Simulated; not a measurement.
# ScB12, a composed functional: a self-consistent calculation at fixed positions

Program: an electronic-structure code (development build), plane waves with its own PAW datasets. The cell matches entry 1511397 of the Crystallography Open Database, at 1.032 times its volume per atom.

## Input

Lengths are in Å, energies in eV and positions fractional. Keys for the starting density, mixing and convergence are left out.

```yaml
crystal:
  lattice:
    - [0.0, 3.740587, 3.740587]
    - [3.740587, 0.0, 3.740587]
    - [3.740587, 3.740587, 0.0]
  atoms:
    - { symbol: Sc, position: [0.0, 0.0, 0.0] }
    - { symbol: B, position: [0.837, 0.5, 0.5] }
    - { symbol: B, position: [0.837, 0.5, 0.163] }
    - { symbol: B, position: [0.5, 0.837, 0.163] }
    - { symbol: B, position: [0.5, 0.837, 0.5] }
    - { symbol: B, position: [0.163, 0.5, 0.5] }
    - { symbol: B, position: [0.5, 0.163, 0.5] }
    - { symbol: B, position: [0.5, 0.163, 0.837] }
    - { symbol: B, position: [0.163, 0.5, 0.837] }
    - { symbol: B, position: [0.163, 0.837, 0.5] }
    - { symbol: B, position: [0.5, 0.5, 0.837] }
    - { symbol: B, position: [0.5, 0.5, 0.163] }
    - { symbol: B, position: [0.837, 0.163, 0.5] }
kpoints:
  mp_grid: { grid: [4, 4, 4], shift: [0.0, 0.0, 0.0] }
magnetization:
  spin_polarized: false
scf:
  occupations: { method: fermi_dirac }
  lower_state_search: "off"
hamiltonian:
  pseudopotentials: { kind: paw }
  xc: { exchange: { b88: 0.33, rpbe: 0.67 }, correlation: lyp }
basis:
  ecutwfc: 420
```

## Result

- Free energy: -4023.6509 eV per cell, -309.5116 eV per atom (its zero depends on the PAW datasets)
- Energy extrapolated to zero smearing: -4023.6003 eV per cell
- Valence electrons: 47
- k-points at the start of the run: 8
- Spin: not polarised

Electrons near each atom are the smooth valence density's integral over a sphere (radii in Å: Sc 1.40, B 1.15). The spheres may overlap, only waves up to 11 Å⁻¹ are summed, and the values aren't ionic charges.

| Atom | Electrons |
|---|---|
| Sc 1 | 9.51 |
| B 2 | 3.45 |
| B 3 | 3.45 |
| B 4 | 3.45 |
| B 5 | 3.45 |
| B 6 | 3.45 |
| B 7 | 3.45 |
| B 8 | 3.45 |
| B 9 | 3.45 |
| B 10 | 3.45 |
| B 11 | 3.45 |
| B 12 | 3.45 |
| B 13 | 3.45 |

Long-wave Fourier components of the smooth valence density, as its integral over the cell times exp(-iG·r), in electrons:

| h k l | d, Å | Re | Im |
|---|---|---|---|
| 0 0 1 | 4.319 | 2.07 | 0.00 |
| 0 1 0 | 4.319 | 2.07 | 0.00 |
| 1 0 0 | 4.319 | 2.07 | 0.00 |
| 1 1 1 | 4.319 | 2.07 | 0.00 |
| 0 1 1 | 3.741 | 6.98 | 0.00 |
| 1 0 1 | 3.741 | 6.98 | 0.00 |
| 1 1 0 | 3.741 | 6.98 | 0.00 |
| 0 1 -1 | 2.645 | 1.99 | 0.00 |
| 1 0 -1 | 2.645 | 1.99 | 0.00 |
| 1 1 2 | 2.645 | 1.99 | 0.00 |
| 1 2 1 | 2.645 | 1.99 | 0.00 |
| 1 -1 0 | 2.645 | 1.99 | 0.00 |
| 2 1 1 | 2.645 | 1.99 | 0.00 |
| 0 1 2 | 2.256 | 7.15 | 0.00 |

This state isn't known to be the ground state.
